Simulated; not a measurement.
# Ga2P2O8, PBE: a self-consistent calculation at fixed positions

Program: an electronic-structure code (development build), plane waves with its own PAW datasets. The cell is disordered. It was generated, and needn't be a real material.

## Input

Lengths are in Å, energies in eV and positions fractional. Keys for the starting density, mixing and convergence are left out.

```yaml
crystal:
  lattice:
    - [5.057062, -0.216643, -0.421562]
    - [0.981697, 5.521139, 0.349096]
    - [-1.640075, -0.737569, 6.357021]
  atoms:
    - { symbol: Ga, position: [0.654431, 0.911436, 0.058721] }
    - { symbol: Ga, position: [0.160706, 0.616336, 0.345232] }
    - { symbol: P, position: [0.614412, 0.427742, 0.173613] }
    - { symbol: P, position: [0.819453, 0.116474, 0.730289] }
    - { symbol: O, position: [0.155798, 0.628498, 0.954428] }
    - { symbol: O, position: [0.005696, 0.085425, 0.410735] }
    - { symbol: O, position: [0.319233, 0.194992, 0.707821] }
    - { symbol: O, position: [0.229812, 0.831454, 0.720598] }
    - { symbol: O, position: [0.589966, 0.596252, 0.695229] }
    - { symbol: O, position: [0.249647, 0.151789, 0.207675] }
    - { symbol: O, position: [0.978034, 0.477647, 0.632951] }
    - { symbol: O, position: [0.623465, 0.818238, 0.430704] }
kpoints:
  mp_grid: { grid: [4, 3, 3], shift: [0.5, 0.5, 0.0] }
magnetization:
  spin_polarized: false
scf:
  occupations: { method: fermi_dirac }
  lower_state_search: "off"
hamiltonian:
  pseudopotentials: { kind: paw }
  xc: pbe
basis:
  ecutwfc: 420
```

## Result

- Free energy: -13583.3613 eV per cell, -1131.9468 eV per atom (its zero depends on the PAW datasets)
- Energy extrapolated to zero smearing: -13583.1585 eV per cell
- Valence electrons: 84
- k-points at the start of the run: 18
- Spin: not polarised

Electrons near each atom are the smooth valence density's integral over a sphere (radii in Å: Ga 1.40, P 1.39, O 0.95). The spheres may overlap, only waves up to 11 Å⁻¹ are summed, and the values aren't ionic charges.

| Atom | Electrons |
|---|---|
| Ga 1 | 11.44 |
| Ga 2 | 11.37 |
| P 3 | 3.66 |
| P 4 | 3.51 |
| O 5 | 5.21 |
| O 6 | 5.21 |
| O 7 | 5.18 |
| O 8 | 5.20 |
| O 9 | 5.19 |
| O 10 | 5.21 |
| O 11 | 5.16 |
| O 12 | 5.24 |

Long-wave Fourier components of the smooth valence density, as the integral over the cell of the density times exp(-iG·r), in electrons:

| h k l | d, Å | Re | Im |
|---|---|---|---|
| 0 0 1 | 6.244 | -5.50 | -2.32 |
| 0 1 0 | 5.564 | 1.63 | 13.3 |
| 1 0 0 | 4.783 | 2.23 | -8.09 |
| 1 0 -1 | 4.550 | -8.56 | 7.39 |
| 0 1 -1 | 4.274 | 4.81 | 4.54 |
| 0 1 1 | 4.044 | 8.62 | -2.22 |
| 1 1 0 | 3.827 | -9.67 | 4.42 |
| 1 1 -1 | 3.788 | -13.5 | 4.13 |
| 1 -1 0 | 3.456 | -4.81 | 11.0 |
| 1 0 1 | 3.326 | -8.98 | 2.95 |
| 1 -1 -1 | 3.305 | -9.74 | 2.62 |
| 0 0 2 | 3.122 | -6.14 | -2.83 |
| 1 0 -2 | 3.098 | -9.46 | 4.12 |
| 1 1 1 | 2.909 | 3.07 | 10.5 |

This state isn't known to be the ground state.
